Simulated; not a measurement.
# Ca2Au4Ge4, BLYP: a self-consistent calculation at fixed positions

Program: an electronic-structure code (development build), plane waves with its own PAW datasets. The cell is disordered. It was generated, and needn't be a real material.

## Input

Lengths are in Å, energies in eV and positions fractional. Keys for the starting density, mixing and convergence are left out.

```yaml
crystal:
  lattice:
    - [5.296079, 0.535384, -0.592755]
    - [-0.198181, 5.991465, 0.487053]
    - [0.612527, 0.373649, 6.773428]
  atoms:
    - { symbol: Ca, position: [0.044112, 0.244893, 0.898814] }
    - { symbol: Ca, position: [0.801199, 0.845512, 0.189435] }
    - { symbol: Au, position: [0.860528, 0.063462, 0.549948] }
    - { symbol: Au, position: [0.307233, 0.644578, 0.123522] }
    - { symbol: Au, position: [0.720224, 0.358, 0.228914] }
    - { symbol: Au, position: [0.164272, 0.690467, 0.678803] }
    - { symbol: Ge, position: [0.336937, 0.092276, 0.246387] }
    - { symbol: Ge, position: [0.354926, 0.280714, 0.553032] }
    - { symbol: Ge, position: [0.5338, 0.421852, 0.859014] }
    - { symbol: Ge, position: [0.517652, 0.954422, 0.817445] }
kpoints:
  mp_grid: { grid: [4, 3, 3], shift: [0.0, 0.5, 0.5] }
magnetization:
  spin_polarized: false
scf:
  occupations: { method: fermi_dirac, width: 0.0924 }
  lower_state_search: "off"
hamiltonian:
  pseudopotentials: { kind: paw }
  xc: blyp
basis:
  ecutwfc: 420
```

## Result

- Free energy: -73570.2473 eV per cell, -7357.0247 eV per atom (its zero depends on the PAW datasets)
- Energy extrapolated to zero smearing: -73570.1738 eV per cell
- Valence electrons: 152
- k-points at the start of the run: 19
- Spin: not polarised

Electrons near each atom are the smooth valence density's integral over a sphere (radii in Å: Ca 1.40, Au 1.40, Ge 1.40). The spheres may overlap, only waves up to 11 Å⁻¹ are summed, and the values aren't ionic charges.

| Atom | Electrons |
|---|---|
| Ca 1 | 8.62 |
| Ca 2 | 8.53 |
| Au 3 | 17.90 |
| Au 4 | 17.87 |
| Au 5 | 17.97 |
| Au 6 | 17.81 |
| Ge 7 | 12.89 |
| Ge 8 | 12.96 |
| Ge 9 | 13.01 |
| Ge 10 | 12.91 |

Long-wave Fourier components of the smooth valence density, as its integral over the cell times exp(-iG·r), in electrons:

| h k l | d, Å | Re | Im |
|---|---|---|---|
| 0 0 1 | 6.750 | 2.44 | 1.84 |
| 0 1 0 | 5.951 | 2.47 | -13.7 |
| 1 0 0 | 5.346 | -17.7 | -11.5 |
| 0 1 1 | 4.792 | -22.8 | 14.9 |
| 1 0 -1 | 4.239 | -25.4 | -4.84 |
| 0 1 -1 | 4.195 | -10.6 | 7.74 |
| 1 0 1 | 4.143 | -5.05 | 0.78 |
| 1 1 0 | 4.102 | 24.6 | 19.1 |
| 1 -1 0 | 3.862 | -9.43 | 2.00 |
| 1 1 1 | 3.626 | -12.9 | -19.6 |
| 1 -1 -1 | 3.513 | 5.20 | 4.26 |
| 1 1 -1 | 3.396 | 15.5 | -16.3 |
| 0 0 2 | 3.375 | -23.6 | -21.3 |
| 1 -1 1 | 3.212 | -20.3 | 1.06 |

This state isn't known to be the ground state.
